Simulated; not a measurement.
# N2H8Cl2O4, PBE: a self-consistent calculation at fixed positions

Program: an electronic-structure code (development build), plane waves with its own PAW datasets. The cell is disordered. It was generated, and needn't be a real material.

## Input

Lengths are in Å, energies in eV and positions fractional. Keys for the starting density, mixing and convergence are left out.

```yaml
crystal:
  lattice:
    - [5.563121, -0.739787, 3.628311]
    - [-0.846095, 5.504709, 0.32164]
    - [-1.582533, -0.236512, 4.538274]
  atoms:
    - { symbol: "N", position: [0.989952, 0.380114, 0.920768] }
    - { symbol: "N", position: [0.285731, 0.372114, 0.508519] }
    - { symbol: H, position: [0.261171, 0.825373, 0.066229] }
    - { symbol: H, position: [0.507233, 0.226941, 0.229086] }
    - { symbol: H, position: [0.019033, 0.493637, 0.495149] }
    - { symbol: H, position: [0.06033, 0.160028, 0.343637] }
    - { symbol: H, position: [0.923485, 0.022738, 0.116702] }
    - { symbol: H, position: [0.883278, 0.565405, 0.266628] }
    - { symbol: H, position: [0.70008, 0.1216, 0.345381] }
    - { symbol: H, position: [0.805408, 0.840502, 0.436206] }
    - { symbol: Cl, position: [0.087997, 0.86661, 0.697702] }
    - { symbol: Cl, position: [0.631612, 0.004316, 0.845647] }
    - { symbol: O, position: [0.30209, 0.221332, 0.976982] }
    - { symbol: O, position: [0.504493, 0.781722, 0.388819] }
    - { symbol: O, position: [0.623886, 0.440384, 0.596792] }
    - { symbol: O, position: [0.674413, 0.564401, 0.032441] }
kpoints:
  mp_grid: { grid: [3, 4, 4], shift: [0.5, 0.0, 0.5] }
magnetization:
  spin_polarized: false
scf:
  occupations: { method: fermi_dirac }
  lower_state_search: "off"
hamiltonian:
  pseudopotentials: { kind: paw }
  xc: pbe
basis:
  ecutwfc: 420
```

## Result

- Free energy: -5282.1485 eV per cell, -330.1343 eV per atom (its zero depends on the PAW datasets)
- Energy extrapolated to zero smearing: -5281.9501 eV per cell
- Valence electrons: 56
- k-points at the start of the run: 24
- Spin: not polarised

Electrons near each atom are the smooth valence density's integral over a sphere (radii in Å: N 1.02, H 0.66, Cl 1.28, O 0.95). The spheres may overlap, only waves up to 11 Å⁻¹ are summed, and the values aren't ionic charges.

| Atom | Electrons |
|---|---|
| N 1 | 4.05 |
| N 2 | 4.01 |
| H 3 | 0.33 |
| H 4 | 0.35 |
| H 5 | 0.39 |
| H 6 | 0.38 |
| H 7 | 0.41 |
| H 8 | 0.39 |
| H 9 | 0.37 |
| H 10 | 0.38 |
| Cl 11 | 5.94 |
| Cl 12 | 5.89 |
| O 13 | 5.15 |
| O 14 | 5.14 |
| O 15 | 5.12 |
| O 16 | 5.13 |

Long-wave Fourier components of the smooth valence density, as its integral over the cell times exp(-iG·r), in electrons:

| h k l | d, Å | Re | Im |
|---|---|---|---|
| 1 0 0 | 6.315 | -7.31 | 2.22 |
| 0 1 0 | 5.427 | -3.70 | -2.37 |
| 1 -1 0 | 4.668 | 6.99 | -2.32 |
| 0 0 1 | 4.638 | 1.82 | 6.96 |
| 1 0 1 | 4.314 | 3.49 | 6.20 |
| 0 1 1 | 3.737 | 4.45 | -3.39 |
| 1 1 0 | 3.723 | -4.45 | -5.05 |
| 1 -1 1 | 3.463 | 4.48 | -3.89 |
| 0 1 -1 | 3.347 | -1.04 | -6.71 |
| 1 0 -1 | 3.345 | 2.95 | -1.41 |
| 1 1 1 | 3.297 | -12.8 | -0.55 |
| 2 0 0 | 3.158 | 0.51 | -10.0 |
| 1 -1 -1 | 3.141 | -4.97 | -1.42 |
| 2 -1 0 | 3.043 | -2.88 | -5.57 |

This state isn't known to be the ground state.
